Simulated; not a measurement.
# F14I2, PBE: a self-consistent calculation at fixed positions

Program: an electronic-structure code (development build), plane waves with its own PAW datasets. The cell is strained, with displaced atoms. It was generated, and needn't be a real material.

## Input

Lengths are in Å, energies in eV and positions fractional. Keys for the starting density, mixing and convergence are left out.

```yaml
crystal:
  lattice:
    - [-8.614566, 0.093582, -0.103203]
    - [0.083738, -4.432596, 3.010427]
    - [-0.011236, 4.468208, 3.061873]
  atoms:
    - { symbol: F, position: [0.931386, 0.154202, 0.340322] }
    - { symbol: F, position: [0.068627, 0.345478, 0.144419] }
    - { symbol: F, position: [0.569998, 0.658164, 0.830285] }
    - { symbol: F, position: [0.43126, 0.829937, 0.658868] }
    - { symbol: I, position: [0.003691, 0.011219, 0.014045] }
    - { symbol: I, position: [0.496973, 0.50128, 0.496709] }
    - { symbol: F, position: [0.163149, 0.923385, 0.157669] }
    - { symbol: F, position: [0.821129, 0.175226, 0.917989] }
    - { symbol: F, position: [0.328931, 0.42165, 0.657852] }
    - { symbol: F, position: [0.667136, 0.661116, 0.415646] }
    - { symbol: F, position: [0.009847, 0.306474, 0.293038] }
    - { symbol: F, position: [0.500623, 0.806593, 0.802489] }
    - { symbol: F, position: [0.877033, 0.930506, 0.254817] }
    - { symbol: F, position: [0.121548, 0.254725, 0.925852] }
    - { symbol: F, position: [0.613163, 0.43257, 0.758966] }
    - { symbol: F, position: [0.380428, 0.779075, 0.444034] }
kpoints:
  mp_grid: { grid: [2, 4, 4], shift: [0.5, 0.5, 0.5] }
magnetization:
  spin_polarized: false
scf:
  occupations: { method: fermi_dirac }
  lower_state_search: "off"
hamiltonian:
  pseudopotentials: { kind: paw }
  xc: pbe
basis:
  ecutwfc: 420
```

## Result

- Free energy: -26194.2008 eV per cell, -1637.1376 eV per atom (its zero depends on the PAW datasets)
- Energy extrapolated to zero smearing: -26194.0831 eV per cell
- Valence electrons: 132
- k-points at the start of the run: 16
- Spin: not polarised

Electrons near each atom are the smooth valence density's integral over a sphere (radii in Å: F 0.96, I 1.40). The spheres may overlap, only waves up to 11 Å⁻¹ are summed, and the values aren't ionic charges.

| Atom | Electrons |
|---|---|
| F 1 | 8.74 |
| F 2 | 9.43 |
| F 3 | 9.16 |
| F 4 | 9.51 |
| I 5 | 18.38 |
| I 6 | 17.79 |
| F 7 | 6.87 |
| F 8 | 6.73 |
| F 9 | 6.83 |
| F 10 | 6.83 |
| F 11 | 9.65 |
| F 12 | 9.93 |
| F 13 | 7.52 |
| F 14 | 7.61 |
| F 15 | 7.56 |
| F 16 | 7.63 |

Long-wave Fourier components of the smooth valence density, as its integral over the cell times exp(-iG·r), in electrons:

| h k l | d, Å | Re | Im |
|---|---|---|---|
| 1 0 0 | 8.611 | -0.51 | -0.86 |
| 0 0 1 | 5.043 | 0.29 | -0.42 |
| 0 1 0 | 4.987 | -0.03 | -1.03 |
| 0 1 -1 | 4.449 | 36.8 | -0.94 |
| 1 -1 0 | 4.377 | 37.3 | 37.4 |
| 1 0 -1 | 4.367 | 38.3 | 38.4 |
| 1 0 1 | 4.337 | 38.9 | -37.5 |
| 2 0 0 | 4.306 | 40.9 | -1.68 |
| 1 1 0 | 4.257 | 36.5 | -37.6 |
| 1 -1 1 | 3.988 | 0.91 | -1.71 |
| 1 1 -1 | 3.918 | -2.97 | -0.89 |
| 2 -1 0 | 3.312 | 3.34 | 15.2 |
| 2 0 -1 | 3.287 | -2.81 | -16.6 |
| 2 0 1 | 3.262 | 2.50 | -18.7 |

This state isn't known to be the ground state.
